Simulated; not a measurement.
# La2Co2O6, r2SCAN +U: a self-consistent calculation at fixed positions

Program: an electronic-structure code (development build), plane waves with its own PAW datasets. The cell matches entry 4124852 of the Crystallography Open Database, at 1.018 times its volume per atom.

## Input

Lengths are in Å, energies in eV and positions fractional. Keys for the starting density, mixing and convergence are left out.

```yaml
crystal:
  lattice:
    - [3.84256318, 0.0, 0.0]
    - [0.0, 3.84256318, 0.0]
    - [0.0, 0.0, 7.68512636]
  atoms:
    - { symbol: La, position: [0.0, 0.0, 0.0] }
    - { symbol: La, position: [0.0, 0.0, 0.5] }
    - { symbol: Co, position: [0.5, 0.5, 0.25], spin: 3.0 }
    - { symbol: Co, position: [0.5, 0.5, 0.75], spin: 3.0 }
    - { symbol: O, position: [0.5, 0.5, 0.0] }
    - { symbol: O, position: [0.5, 0.5, 0.5] }
    - { symbol: O, position: [0.0, 0.5, 0.25] }
    - { symbol: O, position: [0.0, 0.5, 0.75] }
    - { symbol: O, position: [0.5, 0.0, 0.25] }
    - { symbol: O, position: [0.5, 0.0, 0.75] }
kpoints:
  mp_grid: { grid: [5, 5, 3], shift: [0.5, 0.5, 0.5] }
magnetization:
  spin_polarized: true
scf:
  occupations: { method: fermi_dirac }
hamiltonian:
  pseudopotentials: { kind: paw }
  xc: r2scan
  hubbard:
    projectors: all-electron-ortho-atomic
    sites: [{ species: Co, l: d, u_eff: 5.99 }]
total_charge: -1
basis:
  ecutwfc: 500
```

## Result

- Free energy: -26195.3177 eV per cell, -2619.5318 eV per atom (its zero depends on the PAW datasets)
- Energy extrapolated to zero smearing: -26195.2992 eV per cell
- Valence electrons: 93
- k-points at the start of the run: 38 (the crystal's symmetry wasn't imposed)
- Spin: collinear
- Total spin moment of the cell: about 5.0 μB

Electrons near each atom are the smooth valence density's integral over a sphere (radii in Å: La 1.40, Co 1.39, O 0.95). The spheres may overlap, only waves up to 11 Å⁻¹ are summed, and the values aren't ionic charges. The spin moments are the program's own, from other spheres that don't overlap.

| Atom | Electrons | Spin moment, μB |
|---|---|---|
| La 1 | 8.10 | 0.00 |
| La 2 | 8.10 | 0.00 |
| Co 3 | 17.85 | 2.35 |
| Co 4 | 17.85 | 2.35 |
| O 5 | 5.81 | -0.02 |
| O 6 | 5.81 | -0.02 |
| O 7 | 5.81 | -0.02 |
| O 8 | 5.81 | -0.02 |
| O 9 | 5.81 | -0.02 |
| O 10 | 5.81 | -0.02 |

Long-wave Fourier components of the smooth valence density, as its integral over the cell times exp(-iG·r), in electrons:

| h k l | d, Å | Re | Im |
|---|---|---|---|
| 0 0 2 | 3.843 | -26.6 | 0.00 |
| 0 1 0 | 3.843 | -26.6 | 0.00 |
| 1 0 0 | 3.843 | -26.6 | 0.00 |
| 0 1 1 | 3.437 | 0.00 | 0.03 |
| 0 1 -1 | 3.437 | 0.00 | 0.03 |
| 0 1 2 | 2.717 | 21.8 | 0.00 |
| 0 1 -2 | 2.717 | 21.8 | 0.00 |
| 1 0 2 | 2.717 | 21.8 | 0.00 |
| 1 0 -2 | 2.717 | 21.7 | 0.00 |
| 1 1 0 | 2.717 | 21.8 | 0.00 |
| 1 -1 0 | 2.717 | 21.8 | 0.00 |
| 1 1 1 | 2.562 | 0.00 | -0.07 |
| 1 1 -1 | 2.562 | 0.00 | 0.04 |
| 1 -1 1 | 2.562 | 0.00 | 0.07 |

This state isn't known to be the ground state.
